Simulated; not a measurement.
# Ag3La3, PBEsol: a self-consistent calculation at fixed positions

Program: an electronic-structure code (development build), plane waves with its own PAW datasets. The cell is a slab in vacuum. It was generated, and needn't be a real material.

## Input

Lengths are in Å, energies in eV and positions fractional. Keys for the starting density, mixing and convergence are left out.

```yaml
crystal:
  lattice:
    - [3.696087, 0.0, 0.0]
    - [-0.044995, -3.591708, 0.0]
    - [0.0, 0.0, 26.04357127]
  atoms:
    - { symbol: Ag, position: [0.022201, 0.113059, 0.40888898] }
    - { symbol: Ag, position: [0.898052, 0.860911, 0.55781236] }
    - { symbol: Ag, position: [0.95368, 0.934263, 0.67362387] }
    - { symbol: La, position: [0.48256, 0.489176, 0.32637613] }
    - { symbol: La, position: [0.430893, 0.52177, 0.47718559] }
    - { symbol: La, position: [0.446035, 0.402912, 0.61337915] }
kpoints:
  mp_grid: { grid: [5, 5, 1], shift: [0.5, 0.0, 0.0] }
magnetization:
  spin_polarized: false
scf:
  occupations: { method: fermi_dirac }
  lower_state_search: "off"
hamiltonian:
  pseudopotentials: { kind: paw }
  xc: pbesol
efield:
  axis: 3
  dipole_correction: true
basis:
  ecutwfc: 420
```

## Result

- Free energy: -41048.9980 eV per cell, -6841.4997 eV per atom (its zero depends on the PAW datasets)
- Energy extrapolated to zero smearing: -41048.8777 eV per cell
- Valence electrons: 90
- k-points at the start of the run: 13
- Spin: not polarised

Electrons near each atom are the smooth valence density's integral over a sphere (radii in Å: Ag 1.40, La 1.40). The spheres may overlap, only waves up to 11 Å⁻¹ are summed, and the values aren't ionic charges.

| Atom | Electrons |
|---|---|
| Ag 1 | 18.17 |
| Ag 2 | 18.30 |
| Ag 3 | 18.08 |
| La 4 | 8.20 |
| La 5 | 8.31 |
| La 6 | 8.40 |

Long-wave Fourier components of the smooth valence density, as its integral over the cell times exp(-iG·r), in electrons:

| h k l | d, Å | Re | Im |
|---|---|---|---|
| 0 0 1 | 26.044 | -66.2 | 9.17 |
| 0 0 2 | 13.022 | 16.4 | -9.41 |
| 0 0 3 | 8.681 | 18.0 | 1.05 |
| 0 0 4 | 6.511 | -19.3 | 6.16 |
| 0 0 5 | 5.209 | 4.94 | -3.05 |
| 0 0 6 | 4.341 | -0.97 | -8.68 |
| 0 0 7 | 3.720 | 12.4 | 17.8 |
| 1 0 0 | 3.696 | 24.3 | 6.05 |
| 1 0 1 | 3.659 | -25.3 | 6.09 |
| 1 0 -1 | 3.659 | -10.5 | -14.8 |
| 0 1 0 | 3.592 | 18.3 | 4.65 |
| 0 1 1 | 3.558 | -24.9 | 7.93 |
| 0 1 -1 | 3.558 | -0.70 | -14.5 |
| 1 0 2 | 3.555 | 14.2 | -5.33 |

This state isn't known to be the ground state.
